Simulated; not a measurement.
# HgSnCu2Se4, a composed functional: a self-consistent calculation at fixed positions

Program: an electronic-structure code (development build), plane waves with its own PAW datasets. The cell is a known structure type with other elements put in, at an estimated volume. It was generated, and needn't be a real material.

## Input

Lengths are in Å, energies in eV and positions fractional. Keys for the starting density, mixing and convergence are left out.

```yaml
crystal:
  lattice:
    - [0.0, 5.726629, 0.0]
    - [5.726629, 0.0, 0.0]
    - [2.863315, 2.863315, -5.572887]
  atoms:
    - { symbol: Hg, position: [0.0, 0.0, 0.0] }
    - { symbol: Sn, position: [0.5, 0.5, 0.0] }
    - { symbol: Cu, position: [0.25, 0.75, 0.5] }
    - { symbol: Cu, position: [0.75, 0.25, 0.5] }
    - { symbol: Se, position: [0.60342, 0.60342, 0.27356] }
    - { symbol: Se, position: [0.39658, 0.87698, 0.72644] }
    - { symbol: Se, position: [0.12302, 0.12302, 0.27356] }
    - { symbol: Se, position: [0.87698, 0.39658, 0.72644] }
kpoints:
  mp_grid: { grid: [4, 4, 3], shift: [0.0, 0.0, 0.0] }
magnetization:
  spin_polarized: false
scf:
  occupations: { method: fermi_dirac }
  lower_state_search: "off"
hamiltonian:
  pseudopotentials: { kind: paw }
  xc: { exchange: slater, correlation: lda }
basis:
  ecutwfc: 420
```

## Result

- Free energy: -54048.1562 eV per cell, -6756.0195 eV per atom (its zero depends on the PAW datasets)
- Energy extrapolated to zero smearing: -54048.1466 eV per cell
- Valence electrons: 136
- k-points at the start of the run: 17
- Spin: not polarised

Electrons near each atom are the smooth valence density's integral over a sphere (radii in Å: Hg 1.40, Sn 1.40, Cu 1.40, Se 1.40). The spheres may overlap, only waves up to 11 Å⁻¹ are summed, and the values aren't ionic charges.

| Atom | Electrons |
|---|---|
| Hg 1 | 18.71 |
| Sn 2 | 12.51 |
| Cu 3 | 18.68 |
| Cu 4 | 18.68 |
| Se 5 | 15.18 |
| Se 6 | 15.18 |
| Se 7 | 15.18 |
| Se 8 | 15.18 |

Long-wave Fourier components of the smooth valence density, as its integral over the cell times exp(-iG·r), in electrons:

| h k l | d, Å | Re | Im |
|---|---|---|---|
| 0 0 1 | 5.573 | -14.4 | 0.00 |
| 0 1 1 | 5.094 | 3.35 | 0.00 |
| 1 0 1 | 5.094 | 3.35 | 0.00 |
| 0 1 0 | 5.094 | 3.35 | 0.00 |
| 1 0 0 | 5.094 | 3.35 | 0.00 |
| 1 1 1 | 4.049 | -7.24 | 0.00 |
| 1 -1 0 | 4.049 | -7.24 | 0.00 |
| 1 1 2 | 3.276 | 52.3 | 45.2 |
| 1 -1 1 | 3.276 | 52.3 | -45.2 |
| 1 -1 -1 | 3.276 | 52.3 | 45.2 |
| 1 1 0 | 3.276 | 52.3 | -45.2 |
| 0 1 2 | 3.117 | 6.87 | 0.00 |
| 0 1 -1 | 3.117 | 6.87 | 0.00 |
| 1 0 2 | 3.117 | 6.87 | 0.00 |

This state isn't known to be the ground state.
